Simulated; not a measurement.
# ZnF3, a composed functional: a self-consistent calculation at fixed positions

Program: an electronic-structure code (development build), plane waves with its own PAW datasets. The cell is a known structure type with other elements put in, then strained and with its atoms displaced. It was generated, and needn't be a real material.

## Input

Lengths are in Å, energies in eV and positions fractional. Keys for the starting density, mixing and convergence are left out.

```yaml
crystal:
  lattice:
    - [-0.040247, 2.66445, 2.673418]
    - [2.69124, -0.02526, 2.658431]
    - [2.691657, 2.64988, -0.025677]
  atoms:
    - { symbol: Zn, position: [0.933888, 0.018558, 0.081412] }
    - { symbol: F, position: [0.513893, 0.469436, 0.550165] }
    - { symbol: F, position: [0.21017, 0.294664, 0.204393] }
    - { symbol: F, position: [0.736088, 0.719222, 0.78481] }
kpoints:
  mp_grid: { grid: [6, 6, 6], shift: [0.0, 0.5, 0.5] }
magnetization:
  spin_polarized: false
scf:
  occupations: { method: gaussian, width: 0.0712 }
  lower_state_search: "off"
hamiltonian:
  pseudopotentials: { kind: paw }
  xc:
    exchange: { pbe: { weight: 1.0, kappa: 1.041, mu: 0.2092 } }
    correlation: lda
basis:
  ecutwfc: 420
```

## Result

- Free energy: -5798.6078 eV per cell, -1449.6519 eV per atom (its zero depends on the PAW datasets)
- Energy extrapolated to zero smearing: -5798.5968 eV per cell
- Valence electrons: 33
- k-points at the start of the run: 108
- Spin: not polarised

Electrons near each atom are the smooth valence density's integral over a sphere (radii in Å: Zn 1.40, F 0.96). The spheres may overlap, only waves up to 11 Å⁻¹ are summed, and the values aren't ionic charges.

| Atom | Electrons |
|---|---|
| Zn 1 | 10.82 |
| F 2 | 6.55 |
| F 3 | 6.65 |
| F 4 | 6.68 |

Long-wave Fourier components of the smooth valence density, as its integral over the cell times exp(-iG·r), in electrons:

| h k l | d, Å | Re | Im |
|---|---|---|---|
| 1 0 0 | 3.129 | 3.13 | 4.11 |
| 0 0 1 | 3.106 | 4.88 | -2.33 |
| 0 1 0 | 3.106 | 0.39 | -1.88 |
| 1 1 1 | 3.067 | 1.80 | -0.87 |
| 0 1 1 | 2.711 | 1.15 | -5.20 |
| 1 1 0 | 2.679 | 2.53 | 1.58 |
| 1 0 1 | 2.670 | 3.01 | -4.66 |
| 1 0 -1 | 1.920 | 15.0 | 6.94 |
| 1 -1 0 | 1.917 | 16.0 | 3.68 |
| 0 1 -1 | 1.895 | 15.6 | 3.71 |
| 1 2 1 | 1.891 | 16.9 | -1.23 |
| 1 1 2 | 1.888 | 14.8 | -4.66 |
| 2 1 1 | 1.887 | 16.6 | 2.53 |
| 1 -1 -1 | 1.644 | -0.74 | 4.63 |

This state isn't known to be the ground state.
